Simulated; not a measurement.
# TmInRh4, PBE: a self-consistent calculation at fixed positions

Program: an electronic-structure code (development build), plane waves with its own PAW datasets. The cell is a known structure type with other elements put in, then strained and with its atoms displaced. It was generated, and needn't be a real material.

## Input

Lengths are in Å, energies in eV and positions fractional. Keys for the starting density, mixing and convergence are left out.

```yaml
crystal:
  lattice:
    - [0.053975, 3.603203, 3.589549]
    - [3.583835, 0.012594, 3.63093]
    - [3.567283, 3.628032, 0.029146]
  atoms:
    - { symbol: Tm, position: [0.744279, 0.696643, 0.780744] }
    - { symbol: In, position: [0.923927, 0.041791, 0.044437] }
    - { symbol: Rh, position: [0.397178, 0.376455, 0.328681] }
    - { symbol: Rh, position: [0.849061, 0.342198, 0.349747] }
    - { symbol: Rh, position: [0.366077, 0.391446, 0.895557] }
    - { symbol: Rh, position: [0.38321, 0.916494, 0.405479] }
kpoints:
  mp_grid: { grid: [5, 4, 4], shift: [0.5, 0.0, 0.5] }
magnetization:
  spin_polarized: true
scf:
  occupations: { method: fermi_dirac }
hamiltonian:
  pseudopotentials: { kind: paw }
  xc: pbe
basis:
  ecutwfc: 420
```

## Result

- Free energy: -44118.9777 eV per cell, -7353.1630 eV per atom (its zero depends on the PAW datasets)
- Energy extrapolated to zero smearing: -44118.8173 eV per cell
- Valence electrons: 104
- k-points at the start of the run: 40
- Spin: collinear
- Total spin moment of the cell: about 1.5 μB

Electrons near each atom are the smooth valence density's integral over a sphere (radii in Å: Tm 1.40, In 1.40, Rh 1.40). The spheres may overlap, only waves up to 11 Å⁻¹ are summed, and the values aren't ionic charges. The spin moments are the program's own, from other spheres that don't overlap.

| Atom | Electrons | Spin moment, μB |
|---|---|---|
| Tm 1 | 21.22 | 1.48 |
| In 2 | 11.91 | 0.00 |
| Rh 3 | 17.20 | 0.01 |
| Rh 4 | 16.85 | 0.01 |
| Rh 5 | 16.81 | 0.01 |
| Rh 6 | 16.81 | 0.02 |

Long-wave Fourier components of the smooth valence density, as its integral over the cell times exp(-iG·r), in electrons:

| h k l | d, Å | Re | Im |
|---|---|---|---|
| 1 1 1 | 4.176 | -0.69 | 0.25 |
| 0 1 0 | 4.156 | -12.4 | -7.08 |
| 0 0 1 | 4.130 | -1.76 | -6.17 |
| 1 0 0 | 4.092 | -13.6 | 6.88 |
| 1 0 1 | 3.609 | -4.48 | 4.59 |
| 1 1 0 | 3.595 | -4.58 | -3.19 |
| 0 1 1 | 3.548 | -25.5 | -6.66 |
| 0 1 -1 | 2.552 | 18.1 | 5.36 |
| 1 2 1 | 2.551 | 18.2 | 13.7 |
| 1 1 2 | 2.543 | 17.1 | -3.50 |
| 2 1 1 | 2.543 | 20.2 | -6.26 |
| 1 -1 0 | 2.517 | 18.0 | -1.14 |
| 1 0 -1 | 2.501 | 17.3 | 3.30 |
| 2 1 2 | 2.180 | 7.07 | 31.0 |

This state isn't known to be the ground state. An open f shell has many self-consistent states, and a run often ends in a higher one.
